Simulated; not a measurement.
# CoIF2, PBE: a self-consistent calculation at fixed positions

Program: an electronic-structure code (development build), plane waves with its own PAW datasets. The system is an isolated atom, molecule or cluster in a periodic box.

## Input

Lengths are in Å, energies in eV and positions fractional. Keys for the starting density, mixing and convergence are left out.

```yaml
crystal:
  lattice:
    - [13.633071, 0.0, 0.0]
    - [0.0, 13.633071, 0.0]
    - [0.0, 0.0, 13.633071]
  atoms:
    - { symbol: Co, position: [0.5, 0.5, 0.5], spin: 3 }
    - { symbol: I, position: [0.681236886, 0.5, 0.57445516] }
    - { symbol: F, position: [0.440903408, 0.6023583, 0.548555747] }
    - { symbol: F, position: [0.440903408, 0.3976417, 0.548555747] }
kpoints:
  mp_grid: { grid: [1, 1, 1], shift: [0.0, 0.0, 0.0] }
magnetization:
  spin_polarized: true
scf:
  occupations: { method: gaussian, width: 0.0442 }
hamiltonian:
  pseudopotentials: { kind: paw }
  xc: pbe
basis:
  ecutwfc: 420
```

## Result

- Free energy: -14253.2350 eV per cell, -3563.3087 eV per atom (its zero depends on the PAW datasets)
- Energy extrapolated to zero smearing: -14253.2350 eV per cell
- Valence electrons: 48
- k-points at the start of the run: 1
- Spin: collinear
- Total spin moment of the cell: about 4.0 μB

Electrons near each atom are the smooth valence density's integral over a sphere (radii in Å: Co 1.39, I 1.40, F 0.96). The spheres may overlap, only waves up to 11 Å⁻¹ are summed, and the values aren't ionic charges. The spin moments are the program's own, from other spheres that don't overlap.

| Atom | Electrons | Spin moment, μB |
|---|---|---|
| Co 1 | 16.99 | 2.48 |
| I 2 | 14.99 | 0.28 |
| F 3 | 6.65 | 0.28 |
| F 4 | 6.65 | 0.28 |

Long-wave Fourier components of the smooth valence density, as its integral over the cell times exp(-iG·r), in electrons:

| h k l | d, Å | Re | Im |
|---|---|---|---|
| 0 0 1 | 13.633 | -44.6 | 11.8 |
| 0 1 0 | 13.633 | -44.1 | 0.00 |
| 1 0 0 | 13.633 | -36.4 | 9.85 |
| 0 1 1 | 9.640 | 41.0 | -10.6 |
| 0 1 -1 | 9.640 | 41.0 | 10.6 |
| 1 0 1 | 9.640 | 29.4 | -15.2 |
| 1 0 -1 | 9.640 | 39.4 | -1.12 |
| 1 1 0 | 9.640 | 33.1 | -10.5 |
| 1 -1 0 | 9.640 | 33.1 | -10.5 |
| 1 1 1 | 7.871 | -26.2 | 14.9 |
| 1 1 -1 | 7.871 | -36.5 | 2.70 |
| 1 -1 1 | 7.871 | -26.2 | 14.9 |
| 1 -1 -1 | 7.871 | -36.5 | 2.70 |
| 0 0 2 | 6.816 | 35.6 | -20.1 |

This state isn't known to be the ground state.
